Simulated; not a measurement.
# O7Cs2Cu3Y, a composed functional: a self-consistent calculation at fixed positions

Program: an electronic-structure code (development build), plane waves with its own PAW datasets. The cell is a known structure type with other elements put in, at an estimated volume. It was generated, and needn't be a real material.

## Input

Lengths are in Å, energies in eV and positions fractional. Keys for the starting density, mixing and convergence are left out.

```yaml
crystal:
  lattice:
    - [4.027126, 0.0, 0.0]
    - [0.0, 4.095367, 0.0]
    - [0.0, 0.0, 12.215567]
  atoms:
    - { symbol: O, position: [0.0, 0.0, 0.1581] }
    - { symbol: O, position: [0.0, 0.0, 0.8419] }
    - { symbol: O, position: [0.5, 0.0, 0.3739] }
    - { symbol: O, position: [0.5, 0.0, 0.6261] }
    - { symbol: Cs, position: [0.5, 0.5, 0.188] }
    - { symbol: Cs, position: [0.5, 0.5, 0.812] }
    - { symbol: Cu, position: [0.0, 0.0, 0.0] }
    - { symbol: O, position: [0.0, 0.5, 0.0] }
    - { symbol: "Y", position: [0.5, 0.5, 0.5] }
    - { symbol: O, position: [0.0, 0.5, 0.3726] }
    - { symbol: O, position: [0.0, 0.5, 0.6274] }
    - { symbol: Cu, position: [0.0, 0.0, 0.3485] }
    - { symbol: Cu, position: [0.0, 0.0, 0.6515] }
kpoints:
  mp_grid: { grid: [5, 5, 2], shift: [0.5, 0.0, 0.5] }
magnetization:
  spin_polarized: false
scf:
  occupations: { method: fermi_dirac }
  lower_state_search: "off"
hamiltonian:
  pseudopotentials: { kind: paw }
  xc: { exchange: rpbe, correlation: pbe }
basis:
  ecutwfc: 420
```

## Result

- Free energy: -39087.4410 eV per cell, -3006.7262 eV per atom (its zero depends on the PAW datasets)
- Energy extrapolated to zero smearing: -39087.2434 eV per cell
- Valence electrons: 128
- k-points at the start of the run: 9
- Spin: not polarised

Electrons near each atom are the smooth valence density's integral over a sphere (radii in Å: O 0.95, Cs 1.40, Cu 1.40, Y 1.40). The spheres may overlap, only waves up to 11 Å⁻¹ are summed, and the values aren't ionic charges.

| Atom | Electrons |
|---|---|
| O 1 | 5.46 |
| O 2 | 5.46 |
| O 3 | 5.58 |
| O 4 | 5.58 |
| Cs 5 | 6.75 |
| Cs 6 | 6.75 |
| Cu 7 | 18.74 |
| O 8 | 5.45 |
| Y 9 | 8.62 |
| O 10 | 5.58 |
| O 11 | 5.58 |
| Cu 12 | 18.53 |
| Cu 13 | 18.53 |

Long-wave Fourier components of the smooth valence density, as its integral over the cell times exp(-iG·r), in electrons:

| h k l | d, Å | Re | Im |
|---|---|---|---|
| 0 0 1 | 12.216 | -11.1 | 0.00 |
| 0 0 2 | 6.108 | 5.65 | 0.00 |
| 0 1 0 | 4.095 | 36.6 | 0.00 |
| 0 0 3 | 4.072 | 41.1 | 0.00 |
| 1 0 0 | 4.027 | 47.0 | 0.00 |
| 0 1 1 | 3.883 | 0.98 | 0.00 |
| 0 1 -1 | 3.883 | 0.98 | 0.00 |
| 1 0 1 | 3.825 | 11.3 | 0.00 |
| 1 0 -1 | 3.825 | 11.3 | 0.00 |
| 0 1 2 | 3.401 | -3.87 | 0.00 |
| 0 1 -2 | 3.401 | -3.87 | 0.00 |
| 1 0 2 | 3.362 | 5.41 | 0.00 |
| 1 0 -2 | 3.362 | 5.41 | 0.00 |
| 0 0 4 | 3.054 | -22.8 | 0.00 |

This state isn't known to be the ground state.
